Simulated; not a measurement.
# LuBr6YCs2, r2SCAN: a self-consistent calculation at fixed positions

Program: an electronic-structure code (development build), plane waves with its own PAW datasets. The cell is a known structure type with other elements put in, at an estimated volume. It was generated, and needn't be a real material.

## Input

Lengths are in Å, energies in eV and positions fractional. Keys for the starting density, mixing and convergence are left out.

```yaml
crystal:
  lattice:
    - [0.0, 5.753355, 5.753355]
    - [5.753355, 0.0, 5.753355]
    - [5.753355, 5.753355, 0.0]
  atoms:
    - { symbol: Lu, position: [0.5, 0.5, 0.5] }
    - { symbol: Br, position: [0.7554, 0.2446, 0.2446] }
    - { symbol: Br, position: [0.2446, 0.7554, 0.2446] }
    - { symbol: Br, position: [0.2446, 0.7554, 0.7554] }
    - { symbol: Br, position: [0.7554, 0.2446, 0.7554] }
    - { symbol: Br, position: [0.2446, 0.2446, 0.7554] }
    - { symbol: Br, position: [0.7554, 0.7554, 0.2446] }
    - { symbol: "Y", position: [0.0, 0.0, 0.0] }
    - { symbol: Cs, position: [0.25, 0.25, 0.25] }
    - { symbol: Cs, position: [0.75, 0.75, 0.75] }
kpoints:
  mp_grid: { grid: [3, 3, 3], shift: [0.0, 0.0, 0.0] }
magnetization:
  spin_polarized: false
scf:
  occupations: { method: fermi_dirac, width: 0.0755 }
  lower_state_search: "off"
hamiltonian:
  pseudopotentials: { kind: paw }
  xc: r2scan
basis:
  ecutwfc: 500
```

## Result

- Free energy: -46750.1826 eV per cell, -4675.0183 eV per atom (its zero depends on the PAW datasets)
- Energy extrapolated to zero smearing: -46750.1129 eV per cell
- Valence electrons: 96
- k-points at the start of the run: 4
- Spin: not polarised

Electrons near each atom are the smooth valence density's integral over a sphere (radii in Å: Lu 1.40, Br 1.40, Y 1.40, Cs 1.40). The spheres may overlap, only waves up to 11 Å⁻¹ are summed, and the values aren't ionic charges.

| Atom | Electrons |
|---|---|
| Lu 1 | 22.73 |
| Br 2 | 6.14 |
| Br 3 | 6.14 |
| Br 4 | 6.14 |
| Br 5 | 6.14 |
| Br 6 | 6.14 |
| Br 7 | 6.14 |
| Y 8 | 8.90 |
| Cs 9 | 6.66 |
| Cs 10 | 6.66 |

Long-wave Fourier components of the smooth valence density, as its integral over the cell times exp(-iG·r), in electrons:

| h k l | d, Å | Re | Im |
|---|---|---|---|
| 0 0 1 | 6.643 | -12.3 | 0.00 |
| 0 1 0 | 6.643 | -12.3 | 0.00 |
| 1 0 0 | 6.643 | -12.3 | 0.00 |
| 1 1 1 | 6.643 | -12.3 | 0.00 |
| 0 1 1 | 5.753 | 28.9 | 0.00 |
| 1 0 1 | 5.753 | 28.9 | 0.00 |
| 1 1 0 | 5.753 | 28.9 | 0.00 |
| 0 1 -1 | 4.068 | 27.3 | 0.00 |
| 1 0 -1 | 4.068 | 27.3 | 0.00 |
| 1 1 2 | 4.068 | 27.3 | 0.00 |
| 1 2 1 | 4.068 | 27.3 | 0.00 |
| 1 -1 0 | 4.068 | 27.3 | 0.00 |
| 2 1 1 | 4.068 | 27.3 | 0.00 |
| 0 1 2 | 3.469 | -12.7 | 0.00 |

This state isn't known to be the ground state.
